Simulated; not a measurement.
# K4Ni2P4, a composed functional +U: a self-consistent calculation at fixed positions

Program: an electronic-structure code (development build), plane waves with its own PAW datasets. The cell is a known structure type with other elements put in, at an estimated volume. It was generated, and needn't be a real material.

## Input

Lengths are in Å, energies in eV and positions fractional. Keys for the starting density, mixing and convergence are left out.

```yaml
crystal:
  lattice:
    - [2.09703892, 6.29111776, -6.811028]
    - [4.19407884, 0.0, 0.0]
    - [-2.09703892, 2.09703992, 6.811028]
  atoms:
    - { symbol: K, position: [0.1713, 0.6574, 0.4861] }
    - { symbol: K, position: [0.6713, 0.6574, 0.9861] }
    - { symbol: K, position: [0.3287, 0.3426, 0.0139] }
    - { symbol: K, position: [0.8287, 0.3426, 0.5139] }
    - { symbol: Ni, position: [0.0, 0.0, 0.0], spin: 2.0 }
    - { symbol: Ni, position: [0.5, 0.0, 0.5], spin: 2.0 }
    - { symbol: P, position: [0.0657, 0.8686, 0.8029] }
    - { symbol: P, position: [0.5657, 0.8686, 0.3029] }
    - { symbol: P, position: [0.4343, 0.1314, 0.6971] }
    - { symbol: P, position: [0.9343, 0.1314, 0.1971] }
kpoints:
  mp_grid: { grid: [3, 5, 3], shift: [0.5, 0.0, 0.0] }
magnetization:
  spin_polarized: true
scf:
  occupations: { method: fermi_dirac, width: 0.0336 }
  lower_state_search: "off"
hamiltonian:
  pseudopotentials: { kind: paw }
  xc:
    exchange: { pbe: { weight: 1.0, kappa: 1.042, mu: 0.1572 } }
    correlation: { pbe: 1.0 }
  hubbard:
    projectors: all-electron-ortho-atomic
    sites: [{ species: Ni, l: d, u: 4.67, j: 0.96 }]
basis:
  ecutwfc: 420
```

## Result

- Free energy: -20691.4376 eV per cell, -2069.1438 eV per atom (its zero depends on the PAW datasets)
- Energy extrapolated to zero smearing: -20691.4276 eV per cell
- Valence electrons: 92
- k-points at the start of the run: 23
- Spin: collinear, with every site's spin moment under 0.01 μB

Electrons near each atom are the smooth valence density's integral over a sphere (radii in Å: K 1.40, Ni 1.38, P 1.39). The spheres may overlap, only waves up to 11 Å⁻¹ are summed, and the values aren't ionic charges.

| Atom | Electrons |
|---|---|
| K 1 | 7.95 |
| K 2 | 7.95 |
| K 3 | 7.95 |
| K 4 | 7.95 |
| Ni 5 | 18.77 |
| Ni 6 | 18.77 |
| P 7 | 5.36 |
| P 8 | 5.36 |
| P 9 | 5.36 |
| P 10 | 5.36 |

Long-wave Fourier components of the smooth valence density, as its integral over the cell times exp(-iG·r), in electrons:

| h k l | d, Å | Re | Im |
|---|---|---|---|
| 1 0 -1 | 6.811 | 20.4 | 0.00 |
| 1 0 1 | 4.008 | 24.7 | 0.00 |
| 0 1 0 | 4.008 | 24.7 | 0.00 |
| 1 1 -1 | 4.008 | 24.7 | 0.00 |
| 2 0 0 | 4.008 | 24.7 | 0.00 |
| 2 0 -2 | 3.405 | 4.77 | 0.00 |
| 0 0 2 | 3.081 | 42.1 | 0.00 |
| 1 -1 -1 | 3.081 | 42.1 | 0.00 |
| 2 1 -2 | 3.081 | 42.1 | 0.00 |
| 3 0 -1 | 3.081 | 42.1 | 0.00 |
| 1 -1 1 | 2.966 | 54.1 | 0.00 |
| 2 1 0 | 2.966 | 54.1 | 0.00 |
| 0 1 -2 | 2.719 | 17.9 | 0.00 |
| 1 1 1 | 2.719 | 17.9 | 0.00 |

This state isn't known to be the ground state.
